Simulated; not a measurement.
# Ce4Rh4Sb4, r2SCAN: a self-consistent calculation at fixed positions

Program: an electronic-structure code (development build), plane waves with its own PAW datasets. The cell is a slab in vacuum. It was generated, and needn't be a real material.

## Input

Lengths are in Å, energies in eV and positions fractional. Keys for the starting density, mixing and convergence are left out.

```yaml
crystal:
  lattice:
    - [7.543812, 0.0, 0.0]
    - [-0.114491, 4.425936, 0.0]
    - [0.0, 0.0, 24.06664505]
  atoms:
    - { symbol: Ce, position: [0.043115, 0.160982, 0.61127674] }
    - { symbol: Ce, position: [0.497308, 0.708722, 0.45103629] }
    - { symbol: Ce, position: [0.543356, 0.183213, 0.64681409] }
    - { symbol: Ce, position: [0.001428, 0.692059, 0.48764638] }
    - { symbol: Rh, position: [0.300624, 0.236593, 0.51747196] }
    - { symbol: Rh, position: [0.186333, 0.762327, 0.35413954] }
    - { symbol: Rh, position: [0.811764, 0.235461, 0.40993197] }
    - { symbol: Rh, position: [0.732939, 0.715942, 0.57466951] }
    - { symbol: Sb, position: [0.194476, 0.224361, 0.41161669] }
    - { symbol: Sb, position: [0.339951, 0.700838, 0.57769515] }
    - { symbol: Sb, position: [0.69685, 0.221825, 0.51544631] }
    - { symbol: Sb, position: [0.799581, 0.721843, 0.35318591] }
kpoints:
  mp_grid: { grid: [3, 4, 1], shift: [0.0, 0.5, 0.0] }
magnetization:
  spin_polarized: false
scf:
  occupations: { method: fermi_dirac }
  lower_state_search: standard
hamiltonian:
  pseudopotentials: { kind: paw }
  xc: r2scan
efield:
  axis: 3
  dipole_correction: true
  amplitude: 0.177
basis:
  ecutwfc: 500
```

## Result

- Free energy: -78020.9572 eV per cell, -6501.7464 eV per atom (its zero depends on the PAW datasets)
- Energy extrapolated to zero smearing: -78020.4923 eV per cell
- Valence electrons: 176
- k-points at the start of the run: 6
- Spin: not polarised

Electrons near each atom are the smooth valence density's integral over a sphere (radii in Å: Ce 1.40, Rh 1.40, Sb 1.40). The spheres may overlap, only waves up to 11 Å⁻¹ are summed, and the values aren't ionic charges.

| Atom | Electrons |
|---|---|
| Ce 1 | 9.27 |
| Ce 2 | 9.31 |
| Ce 3 | 9.30 |
| Ce 4 | 9.33 |
| Rh 5 | 16.43 |
| Rh 6 | 16.13 |
| Rh 7 | 16.30 |
| Rh 8 | 16.30 |
| Sb 9 | 13.30 |
| Sb 10 | 13.37 |
| Sb 11 | 13.38 |
| Sb 12 | 13.12 |

Long-wave Fourier components of the smooth valence density, as the integral over the cell of the density times exp(-iG·r), in electrons:

| h k l | d, Å | Re | Im |
|---|---|---|---|
| 0 0 1 | 24.067 | -145 | -11.8 |
| 0 0 2 | 12.033 | 72.5 | 12.4 |
| 0 0 3 | 8.022 | -3.02 | 0.27 |
| 1 0 0 | 7.541 | 2.68 | 2.18 |
| 1 0 1 | 7.196 | -1.82 | -19.5 |
| 1 0 -1 | 7.196 | 1.86 | 16.4 |
| 1 0 2 | 6.390 | -4.19 | 23.9 |
| 1 0 -2 | 6.390 | -8.61 | -23.5 |
| 0 0 4 | 6.017 | -30.1 | -17.2 |
| 1 0 3 | 5.495 | 11.5 | -14.3 |
| 1 0 -3 | 5.495 | 13.3 | 16.4 |
| 0 0 5 | 4.813 | 25.0 | 26.3 |
| 1 0 4 | 4.703 | -14.8 | -0.19 |
| 1 0 -4 | 4.703 | -13.2 | -4.09 |

This state isn't known to be the ground state. Spin polarisation was switched off, and a magnetic state may lie much lower.
